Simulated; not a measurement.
# P2Sr2Ag2, PBEsol: a self-consistent calculation at fixed positions

Program: an electronic-structure code (development build), plane waves with its own PAW datasets. The cell is a known structure type with other elements put in, at an estimated volume, with no exact symmetry. It was generated, and needn't be a real material.

## Input

Lengths are in Å, energies in eV and positions fractional. Keys for the starting density, mixing and convergence are left out.

```yaml
crystal:
  lattice:
    - [4.35466881, 0.00691359, -0.09719075]
    - [-2.17134708, 3.80830462, 0.10344322]
    - [-0.18141963, 0.11821898, 8.42678426]
  atoms:
    - { symbol: P, position: [0.321754, 0.684902, 0.270175] }
    - { symbol: P, position: [0.661293, 0.310664, 0.750385] }
    - { symbol: Sr, position: [0.997338, 0.987482, 0.019784] }
    - { symbol: Sr, position: [0.93829, 0.933687, 0.509209] }
    - { symbol: Ag, position: [0.304258, 0.637103, 0.757227] }
    - { symbol: Ag, position: [0.663861, 0.348157, 0.252382] }
kpoints:
  mp_grid: { grid: [5, 5, 2], shift: [0.0, 0.5, 0.0] }
magnetization:
  spin_polarized: false
scf:
  occupations: { method: fermi_dirac, width: 0.0327 }
  lower_state_search: "off"
hamiltonian:
  pseudopotentials: { kind: paw }
  xc: pbesol
basis:
  ecutwfc: 420
```

## Result

- Free energy: -23513.5500 eV per cell, -3918.9250 eV per atom (its zero depends on the PAW datasets)
- Energy extrapolated to zero smearing: -23513.5500 eV per cell
- Valence electrons: 68
- k-points at the start of the run: 26
- Spin: not polarised

Electrons near each atom are the smooth valence density's integral over a sphere (radii in Å: P 1.39, Sr 1.40, Ag 1.40). The spheres may overlap, only waves up to 11 Å⁻¹ are summed, and the values aren't ionic charges.

| Atom | Electrons |
|---|---|
| P 1 | 4.53 |
| P 2 | 4.51 |
| Sr 3 | 8.04 |
| Sr 4 | 8.06 |
| Ag 5 | 18.22 |
| Ag 6 | 18.23 |

Long-wave Fourier components of the smooth valence density, as the integral over the cell of the density times exp(-iG·r), in electrons:

| h k l | d, Å | Re | Im |
|---|---|---|---|
| 0 0 1 | 8.418 | -0.08 | -0.54 |
| 0 0 2 | 4.209 | -23.9 | 0.30 |
| 0 1 0 | 3.811 | -8.77 | 2.02 |
| 1 0 0 | 3.786 | -3.70 | 0.94 |
| 1 -1 0 | 3.772 | -4.76 | -1.37 |
| 1 -1 -1 | 3.511 | 21.0 | 1.87 |
| 0 1 1 | 3.509 | -17.3 | -2.78 |
| 1 0 -1 | 3.484 | -20.3 | -4.36 |
| 0 1 -1 | 3.435 | 17.6 | -0.07 |
| 1 0 1 | 3.422 | 20.9 | -0.53 |
| 1 -1 1 | 3.377 | -20.9 | -1.20 |
| 1 -1 -2 | 2.885 | 22.6 | 2.92 |
| 0 1 2 | 2.866 | 23.7 | 0.24 |
| 1 0 -2 | 2.849 | 18.7 | 5.00 |

This state isn't known to be the ground state.
